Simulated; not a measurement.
# F2Na2Br6, LDA with spin-orbit coupling: a self-consistent calculation at fixed positions

Program: an electronic-structure code (development build), plane waves with its own PAW datasets. The cell is a known structure type with other elements put in, at an estimated volume. It was generated, and needn't be a real material.

## Input

Lengths are in Å, energies in eV and positions fractional. Keys for the starting density, mixing and convergence are left out.

```yaml
crystal:
  lattice:
    - [0.0, 3.828086, 0.0]
    - [8.361762, -1.914043, 0.0]
    - [3.705757, 0.0, -8.453989]
  atoms:
    - { symbol: F, position: [0.731, 0.462, 0.579] }
    - { symbol: F, position: [0.269, 0.538, 0.421] }
    - { symbol: Na, position: [0.196, 0.392, 0.6849] }
    - { symbol: Na, position: [0.804, 0.608, 0.3151] }
    - { symbol: Br, position: [0.33, 0.66, 0.7505] }
    - { symbol: Br, position: [0.67, 0.34, 0.2495] }
    - { symbol: Br, position: [0.6169, 0.2338, 0.9341] }
    - { symbol: Br, position: [0.3831, 0.7662, 0.0659] }
    - { symbol: Br, position: [0.0479, 0.0958, 0.6497] }
    - { symbol: Br, position: [0.9521, 0.9042, 0.3503] }
kpoints:
  mp_grid: { grid: [5, 3, 2], shift: [0.5, 0.5, 0.5] }
magnetization:
  noncollinear: true
  spin_orbit: true
scf:
  occupations: { method: fermi_dirac, width: 0.0136 }
hamiltonian:
  pseudopotentials: { kind: paw_fr }
  xc: lda
basis:
  ecutwfc: 420
```

## Result

- Free energy: -20682.8797 eV per cell, -2068.2880 eV per atom (its zero depends on the PAW datasets)
- Energy extrapolated to zero smearing: -20682.8728 eV per cell
- Valence electrons: 74
- k-points at the start of the run: 15
- Spin: spinor wavefunctions, with every site's spin moment under 0.01 μB

Electrons near each atom are the smooth valence density's integral over a sphere (radii in Å: F 0.96, Na 1.40, Br 1.40). The spheres may overlap, only waves up to 11 Å⁻¹ are summed, and the values aren't ionic charges.

| Atom | Electrons |
|---|---|
| F 1 | 6.57 |
| F 2 | 6.57 |
| Na 3 | 8.70 |
| Na 4 | 8.70 |
| Br 5 | 5.73 |
| Br 6 | 5.73 |
| Br 7 | 5.74 |
| Br 8 | 5.74 |
| Br 9 | 5.73 |
| Br 10 | 5.73 |

Long-wave Fourier components of the smooth valence density, as its integral over the cell times exp(-iG·r), in electrons:

| h k l | d, Å | Re | Im |
|---|---|---|---|
| 0 0 1 | 8.454 | -14.8 | 0.00 |
| 0 1 0 | 7.658 | -21.6 | 0.00 |
| 0 1 1 | 7.324 | 23.4 | 0.00 |
| 0 1 -1 | 4.798 | 1.52 | 0.00 |
| 0 1 2 | 4.554 | -3.14 | 0.00 |
| 0 0 2 | 4.227 | -8.88 | 0.00 |
| 0 2 1 | 4.174 | -21.7 | 0.00 |
| 0 2 0 | 3.829 | 5.66 | 0.00 |
| 1 0 0 | 3.714 | 1.43 | 0.00 |
| 1 -1 0 | 3.714 | 1.43 | 0.00 |
| 0 2 2 | 3.662 | 10.4 | 0.00 |
| 1 0 1 | 3.529 | 3.18 | 0.00 |
| 1 -1 -1 | 3.529 | 3.18 | 0.00 |
| 1 0 -1 | 3.284 | -20.5 | 0.00 |

A later search on this cell and these settings reached a state 10 meV per atom lower, so the state above isn't the ground state.
